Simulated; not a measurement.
# Cu2Hg2, a composed functional: a self-consistent calculation at fixed positions

Program: an electronic-structure code (development build), plane waves with its own PAW datasets. The cell is a known structure type with other elements put in, then strained and with its atoms displaced. It was generated, and needn't be a real material.

## Input

Lengths are in Å, energies in eV and positions fractional. Keys for the starting density, mixing and convergence are left out.

```yaml
crystal:
  lattice:
    - [2.975993, 2.200967, 8.7e-05]
    - [2.976038, -2.201027, 0.000192]
    - [0.997313, 0.000145, -6.565798]
  atoms:
    - { symbol: Cu, position: [0.549233, 0.081625, 0.014329], spin: 1.0 }
    - { symbol: Cu, position: [0.081923, 0.428876, 0.486802], spin: 1.0 }
    - { symbol: Hg, position: [0.306414, 0.568566, 0.794665], spin: 0.0 }
    - { symbol: Hg, position: [0.52946, 0.406323, 0.267768], spin: 0.0 }
kpoints:
  mp_grid: { grid: [3, 3, 2], shift: [0, 0, 0] }
magnetization:
  spin_polarized: true
scf:
  occupations: { method: fermi_dirac }
hamiltonian:
  pseudopotentials: { kind: paw }
  xc: { preset: r2scan0, exx: 0.349 }
basis:
  ecutwfc: 500
```

## Result

The hybrid ran on the mesh above. Its free energy and density were then corrected to a 5×5×3 mesh, by adding the change that an r2SCAN run showed between the two meshes.

- Free energy: -40899.8650 eV per cell, -10224.9662 eV per atom (its zero depends on the PAW datasets)
- Valence electrons: 78
- k-points at the start of the run: 10
- Spin: collinear
- Total spin moment of the cell: about 0.1 μB

Electrons near each atom are the smooth valence density's integral over a sphere (radii in Å: Cu 1.40, Hg 1.40). The spheres may overlap, only waves up to 11 Å⁻¹ are summed, and the values aren't ionic charges. The spin moments are the program's own, from other spheres that don't overlap.

| Atom | Electrons | Spin moment, μB |
|---|---|---|
| Cu 1 | 19.02 | 0.01 |
| Cu 2 | 19.06 | 0.01 |
| Hg 3 | 18.72 | 0.01 |
| Hg 4 | 19.08 | 0.00 |

Long-wave Fourier components of the smooth valence density, as its integral over the cell times exp(-iG·r), in electrons:

| h k l | d, Å | Re | Im |
|---|---|---|---|
| 0 0 1 | 6.566 | 2.95 | -3.68 |
| 0 1 0 | 3.525 | -25.0 | -16.4 |
| 1 0 0 | 3.525 | -20.0 | -13.6 |
| 0 0 2 | 3.283 | 5.55 | 9.89 |
| 1 0 1 | 3.229 | -13.1 | 17.0 |
| 0 1 1 | 3.229 | 10.7 | 0.74 |
| 0 1 -1 | 2.995 | 36.9 | 1.97 |
| 1 0 -1 | 2.995 | -39.7 | -0.07 |
| 1 1 0 | 2.942 | -4.38 | 25.3 |
| 1 1 1 | 2.849 | 3.21 | 10.5 |
| 1 1 -1 | 2.546 | 7.43 | 11.1 |
| 1 0 2 | 2.518 | 18.8 | 3.95 |
| 0 1 2 | 2.518 | 15.0 | -21.4 |
| 1 1 2 | 2.376 | -39.1 | 5.69 |

This state isn't known to be the ground state.
